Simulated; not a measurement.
# PHGeCa, PBE: a self-consistent calculation at fixed positions

Program: an electronic-structure code (development build), plane waves with its own PAW datasets. The cell is a known structure type with other elements put in, then strained and with its atoms displaced. It was generated, and needn't be a real material.

## Input

Lengths are in Å, energies in eV and positions fractional. Keys for the starting density, mixing and convergence are left out.

```yaml
crystal:
  lattice:
    - [2.009357, 3.511706, -0.005632]
    - [-2.033191, 3.525467, 0.001393]
    - [-0.008124, -0.00283, 4.697273]
  atoms:
    - { symbol: P, position: [0.646624, 0.672169, 0.582285] }
    - { symbol: H, position: [0.627656, 0.673695, 0.944378] }
    - { symbol: Ge, position: [0.352805, 0.355367, 0.405966] }
    - { symbol: Ca, position: [0.975279, 0.018705, 0.000418] }
kpoints:
  mp_grid: { grid: [5, 5, 4], shift: [0.0, 0.0, 0.5] }
magnetization:
  spin_polarized: false
scf:
  occupations: { method: fermi_dirac }
  lower_state_search: "off"
hamiltonian:
  pseudopotentials: { kind: paw }
  xc: pbe
basis:
  ecutwfc: 420
```

## Result

- Free energy: -6883.7118 eV per cell, -1720.9279 eV per atom (its zero depends on the PAW datasets)
- Energy extrapolated to zero smearing: -6883.6927 eV per cell
- Valence electrons: 30
- k-points at the start of the run: 50
- Spin: not polarised

Electrons near each atom are the smooth valence density's integral over a sphere (radii in Å: P 1.39, H 0.66, Ge 1.40, Ca 1.40). The spheres may overlap, only waves up to 11 Å⁻¹ are summed, and the values aren't ionic charges.

| Atom | Electrons |
|---|---|
| P 1 | 4.64 |
| H 2 | 0.66 |
| Ge 3 | 13.02 |
| Ca 4 | 8.51 |

Long-wave Fourier components of the smooth valence density, as its integral over the cell times exp(-iG·r), in electrons:

| h k l | d, Å | Re | Im |
|---|---|---|---|
| 0 0 1 | 4.697 | -4.34 | -4.70 |
| 1 1 0 | 3.518 | 2.36 | 7.54 |
| 0 1 0 | 3.516 | -1.67 | -6.29 |
| 1 0 0 | 3.495 | -2.05 | -5.00 |
| 0 1 1 | 2.818 | 5.40 | 7.59 |
| 1 1 -1 | 2.818 | 1.75 | -7.61 |
| 1 1 1 | 2.814 | 13.6 | -5.65 |
| 0 1 -1 | 2.811 | 15.2 | 2.09 |
| 1 0 -1 | 2.809 | 15.0 | 3.82 |
| 1 0 1 | 2.799 | 5.32 | 8.90 |
| 0 0 2 | 2.349 | 8.36 | 7.07 |
| 1 2 0 | 2.035 | 11.3 | -3.07 |
| 2 1 0 | 2.023 | 11.1 | -1.78 |
| 1 -1 0 | 2.021 | 11.6 | 1.28 |

This state isn't known to be the ground state.
